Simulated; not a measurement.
# C2AuRb2, a composed functional: a self-consistent calculation at fixed positions

Program: an electronic-structure code (development build), plane waves with its own PAW datasets. The cell is a known structure type with other elements put in, at an estimated volume, with no exact symmetry. It was generated, and needn't be a real material.

## Input

Lengths are in Å, energies in eV and positions fractional. Keys for the starting density, mixing and convergence are left out.

```yaml
crystal:
  lattice:
    - [5.76712836, 0.20170996, 0.13246889]
    - [-2.7088783, 4.58451338, -0.05557744]
    - [0.1289088, 0.01197509, 5.17847238]
  atoms:
    - { symbol: C, position: [0.988255, 0.986156, 0.362886] }
    - { symbol: C, position: [0.001434, 0.989342, 0.60731] }
    - { symbol: Au, position: [0.977235, 0.982269, 0.978737] }
    - { symbol: Rb, position: [0.334658, 0.682328, 0.288184] }
    - { symbol: Rb, position: [0.697706, 0.335346, 0.724506] }
kpoints:
  mp_grid: { grid: [4, 4, 4], shift: [0.5, 0.5, 0.5] }
magnetization:
  spin_polarized: false
scf:
  occupations: { method: fermi_dirac }
  lower_state_search: "off"
hamiltonian:
  pseudopotentials: { kind: paw }
  xc: { exchange: r2scan, correlation: pbesol }
basis:
  ecutwfc: 500
```

## Result

- Free energy: -20251.0054 eV per cell, -4050.2011 eV per atom (its zero depends on the PAW datasets)
- Energy extrapolated to zero smearing: -20250.9718 eV per cell
- Valence electrons: 45
- k-points at the start of the run: 32
- Spin: not polarised

Electrons near each atom are the smooth valence density's integral over a sphere (radii in Å: C 1.06, Au 1.40, Rb 1.40). The spheres may overlap, only waves up to 11 Å⁻¹ are summed, and the values aren't ionic charges.

| Atom | Electrons |
|---|---|
| C 1 | 4.30 |
| C 2 | 4.37 |
| Au 3 | 18.25 |
| Rb 4 | 7.48 |
| Rb 5 | 7.49 |

Long-wave Fourier components of the smooth valence density, as its integral over the cell times exp(-iG·r), in electrons:

| h k l | d, Å | Re | Im |
|---|---|---|---|
| 0 0 1 | 5.174 | 8.45 | 1.79 |
| 1 0 0 | 5.064 | 17.2 | 3.05 |
| 1 -1 0 | 4.748 | 14.5 | 0.57 |
| 0 1 0 | 4.676 | 16.2 | 2.56 |
| 1 0 1 | 3.700 | 0.85 | 4.44 |
| 1 -1 1 | 3.567 | 18.4 | 1.25 |
| 1 0 -1 | 3.544 | 19.0 | -0.20 |
| 0 1 1 | 3.473 | 18.4 | 1.64 |
| 0 1 -1 | 3.466 | 1.48 | -0.11 |
| 1 -1 -1 | 3.434 | 2.61 | -0.73 |
| 2 -1 0 | 2.875 | 22.9 | 0.76 |
| 1 1 0 | 2.827 | 22.5 | 2.05 |
| 1 -2 0 | 2.662 | 21.1 | -1.24 |
| 0 0 2 | 2.587 | 3.78 | 3.22 |

This state isn't known to be the ground state.
